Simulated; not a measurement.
# Cd4Te4Zn2, a composed functional: a self-consistent calculation at fixed positions

Program: an electronic-structure code (development build), plane waves with its own PAW datasets. The cell is a known structure type with other elements put in, at an estimated volume, with no exact symmetry. It was generated, and needn't be a real material.

## Input

Lengths are in Å, energies in eV and positions fractional. Keys for the starting density, mixing and convergence are left out.

```yaml
crystal:
  lattice:
    - [-0.29739933, 0.03052489, 6.57236202]
    - [7.26780108, 0.1345667, -0.33172537]
    - [3.91101557, 6.75988571, -3.41955194]
  atoms:
    - { symbol: Cd, position: [0.190216, 0.165032, 0.32028] }
    - { symbol: Cd, position: [0.889771, 0.833867, 0.726101] }
    - { symbol: Cd, position: [0.348315, 0.467811, 0.723103] }
    - { symbol: Cd, position: [0.700924, 0.527078, 0.281129] }
    - { symbol: Te, position: [0.911012, 0.27996, 0.790019] }
    - { symbol: Te, position: [0.105095, 0.692847, 0.208102] }
    - { symbol: Te, position: [0.611032, 0.086873, 0.209004] }
    - { symbol: Te, position: [0.453304, 0.888583, 0.831986] }
    - { symbol: Zn, position: [0.256552, 0.004779, 0.990176] }
    - { symbol: Zn, position: [0.798394, 0.03369, 0.987619] }
kpoints:
  mp_grid: { grid: [3, 3, 3], shift: [0.5, 0.0, 0.0] }
magnetization:
  spin_polarized: false
scf:
  occupations: { method: fermi_dirac }
  lower_state_search: "off"
hamiltonian:
  pseudopotentials: { kind: paw }
  xc:
    exchange: { pbe: { weight: 1.0, kappa: 1.298, mu: 0.1558 } }
    correlation: pbesol
basis:
  ecutwfc: 420
```

## Result

- Free energy: -67195.9909 eV per cell, -6719.5991 eV per atom (its zero depends on the PAW datasets)
- Energy extrapolated to zero smearing: -67195.9265 eV per cell
- Valence electrons: 168
- k-points at the start of the run: 14
- Spin: not polarised

Electrons near each atom are the smooth valence density's integral over a sphere (radii in Å: Cd 1.40, Te 1.40, Zn 1.40). The spheres may overlap, only waves up to 11 Å⁻¹ are summed, and the values aren't ionic charges.

| Atom | Electrons |
|---|---|
| Cd 1 | 18.53 |
| Cd 2 | 18.54 |
| Cd 3 | 18.54 |
| Cd 4 | 18.52 |
| Te 5 | 14.42 |
| Te 6 | 14.14 |
| Te 7 | 14.07 |
| Te 8 | 14.13 |
| Zn 9 | 11.48 |
| Zn 10 | 11.84 |

Long-wave Fourier components of the smooth valence density, as its integral over the cell times exp(-iG·r), in electrons:

| h k l | d, Å | Re | Im |
|---|---|---|---|
| 0 0 1 | 6.704 | 22.6 | 1.84 |
| 0 1 1 | 6.476 | 17.4 | 6.42 |
| 0 1 0 | 6.272 | 19.3 | -2.01 |
| 1 0 0 | 5.915 | 6.09 | 0.46 |
| 1 0 -1 | 5.859 | -4.06 | 1.40 |
| 1 -1 -1 | 5.094 | 14.9 | -2.87 |
| 1 1 0 | 4.652 | -2.28 | 2.40 |
| 1 -1 -2 | 4.091 | -8.41 | -1.06 |
| 1 -1 0 | 4.022 | 9.94 | -2.37 |
| 1 1 1 | 3.883 | -10.9 | 9.91 |
| 0 1 2 | 3.870 | 40.9 | 5.20 |
| 1 1 -1 | 3.764 | 20.6 | -8.70 |
| 0 1 -1 | 3.740 | 34.7 | 1.59 |
| 1 0 1 | 3.713 | -0.79 | 5.58 |

This state isn't known to be the ground state.
